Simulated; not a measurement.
# Ni2InGa, revPBE with spin-orbit coupling: a self-consistent calculation at fixed positions

Program: an electronic-structure code (development build), plane waves with its own PAW datasets. The cell is a known structure type with other elements put in, at an estimated volume, with no exact symmetry. It was generated, and needn't be a real material.

## Input

Lengths are in Å, energies in eV and positions fractional. Keys for the starting density, mixing and convergence are left out.

```yaml
crystal:
  lattice:
    - [-0.155356, 3.258837, 3.344566]
    - [3.052407, 0.083703, 3.105507]
    - [3.111331, 3.078702, 0.024779]
  atoms:
    - { symbol: Ni, position: [0.25254, 0.215934, 0.26972], spin: 1.47, spin_axis: [0.0, 0.0, 1.0] }
    - { symbol: Ni, position: [0.718511, 0.744741, 0.800912], spin: 1.47, spin_axis: [0.86603, 0.0, -0.5] }
    - { symbol: In, position: [0.504514, 0.514325, 0.483783] }
    - { symbol: Ga, position: [0.003588, 0.985065, 0.99837] }
kpoints:
  mp_grid: { grid: [5, 5, 5], shift: [0.5, 0.5, 0.0] }
magnetization:
  noncollinear: true
  spin_orbit: true
scf:
  occupations: { method: fermi_dirac, width: 0.0577 }
hamiltonian:
  pseudopotentials: { kind: paw_fr }
  xc: revpbe
basis:
  ecutwfc: 420
```

## Result

The moments were held by a constraint that the input above leaves out: spin_locking {"lock_directions": true}.

- Free energy: -21080.1999 eV per cell, -5270.0500 eV per atom (its zero depends on the PAW datasets)
- Energy extrapolated to zero smearing: -21080.1896 eV per cell
- Valence electrons: 62
- k-points at the start of the run: 125
- Spin: spinor wavefunctions, with every site's spin moment under 0.01 μB

Electrons near each atom are the smooth valence density's integral over a sphere (radii in Å: Ni 1.38, In 1.40, Ga 1.40). The spheres may overlap, only waves up to 11 Å⁻¹ are summed, and the values aren't ionic charges.

| Atom | Electrons |
|---|---|
| Ni 1 | 17.50 |
| Ni 2 | 17.51 |
| In 3 | 11.62 |
| Ga 4 | 11.92 |

Long-wave Fourier components of the smooth valence density, as its integral over the cell times exp(-iG·r), in electrons:

| h k l | d, Å | Re | Im |
|---|---|---|---|
| 1 0 0 | 3.875 | -2.13 | -0.27 |
| 1 1 1 | 3.633 | -1.26 | 0.97 |
| 0 0 1 | 3.592 | 4.08 | -1.42 |
| 0 1 0 | 3.508 | 3.88 | 2.01 |
| 1 1 0 | 3.199 | -10.2 | -6.30 |
| 0 1 1 | 3.153 | -10.2 | 3.77 |
| 1 0 1 | 3.118 | -10.5 | 4.13 |
| 2 1 1 | 2.330 | 36.9 | 2.16 |
| 1 0 -1 | 2.323 | 35.3 | 6.08 |
| 1 -1 0 | 2.247 | 35.5 | -1.27 |
| 1 1 2 | 2.188 | 34.2 | -3.90 |
| 1 2 1 | 2.176 | 34.4 | 3.28 |
| 0 1 -1 | 2.147 | 33.2 | 7.13 |
| 2 1 0 | 2.011 | 4.69 | 1.83 |
